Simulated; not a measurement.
# In2Ni2, revPBE with spin-orbit coupling: a self-consistent calculation at fixed positions

Program: an electronic-structure code (development build), plane waves with its own PAW datasets. The cell is a known structure type with other elements put in, then strained and with its atoms displaced. It was generated, and needn't be a real material.

## Input

Lengths are in Å, energies in eV and positions fractional. Keys for the starting density, mixing and convergence are left out.

```yaml
crystal:
  lattice:
    - [3.728756, 0.049669, 0.008243]
    - [-1.821364, 3.175909, 0.015524]
    - [0.01149, 0.031621, 5.041617]
  atoms:
    - { symbol: In, position: [0.331233, 0.652656, 0.252647] }
    - { symbol: In, position: [0.656473, 0.336414, 0.735058] }
    - { symbol: Ni, position: [0.999573, 0.99919, 0.994522] }
    - { symbol: Ni, position: [0.009162, 0.00292, 0.495608] }
kpoints:
  mp_grid: { grid: [6, 6, 4], shift: [0.5, 0.5, 0.0] }
magnetization:
  noncollinear: true
  spin_orbit: true
scf:
  occupations: { method: cold, width: 0.0199 }
hamiltonian:
  pseudopotentials: { kind: paw_fr }
  xc: revpbe
basis:
  ecutwfc: 420
```

## Result

- Free energy: -22897.7641 eV per cell, -5724.4410 eV per atom (its zero depends on the PAW datasets)
- Energy extrapolated to zero smearing: -22897.7640 eV per cell
- Valence electrons: 62
- k-points at the start of the run: 72
- Spin: spinor wavefunctions, with every site's spin moment under 0.01 μB

Electrons near each atom are the smooth valence density's integral over a sphere (radii in Å: In 1.40, Ni 1.38). The spheres may overlap, only waves up to 11 Å⁻¹ are summed, and the values aren't ionic charges.

| Atom | Electrons |
|---|---|
| In 1 | 11.86 |
| In 2 | 11.87 |
| Ni 3 | 18.02 |
| Ni 4 | 18.16 |

Long-wave Fourier components of the smooth valence density, as the integral over the cell of the density times exp(-iG·r), in electrons:

| h k l | d, Å | Re | Im |
|---|---|---|---|
| 0 0 1 | 5.041 | -1.15 | 0.07 |
| 1 0 0 | 3.259 | 19.9 | -1.12 |
| 0 1 0 | 3.200 | 19.4 | -0.49 |
| 1 -1 0 | 3.184 | 21.2 | -0.62 |
| 1 0 1 | 2.750 | -11.4 | 0.00 |
| 1 0 -1 | 2.725 | 12.2 | 0.70 |
| 0 1 1 | 2.717 | 11.8 | 1.26 |
| 1 -1 -1 | 2.695 | -11.9 | 0.80 |
| 1 -1 1 | 2.689 | 12.5 | 1.11 |
| 0 1 -1 | 2.687 | -10.9 | 0.26 |
| 0 0 2 | 2.521 | 12.0 | 0.55 |
| 1 0 2 | 2.004 | 26.7 | 1.39 |
| 0 1 2 | 1.992 | 25.0 | 1.62 |
| 1 0 -2 | 1.984 | 24.7 | -2.02 |

This state isn't known to be the ground state.
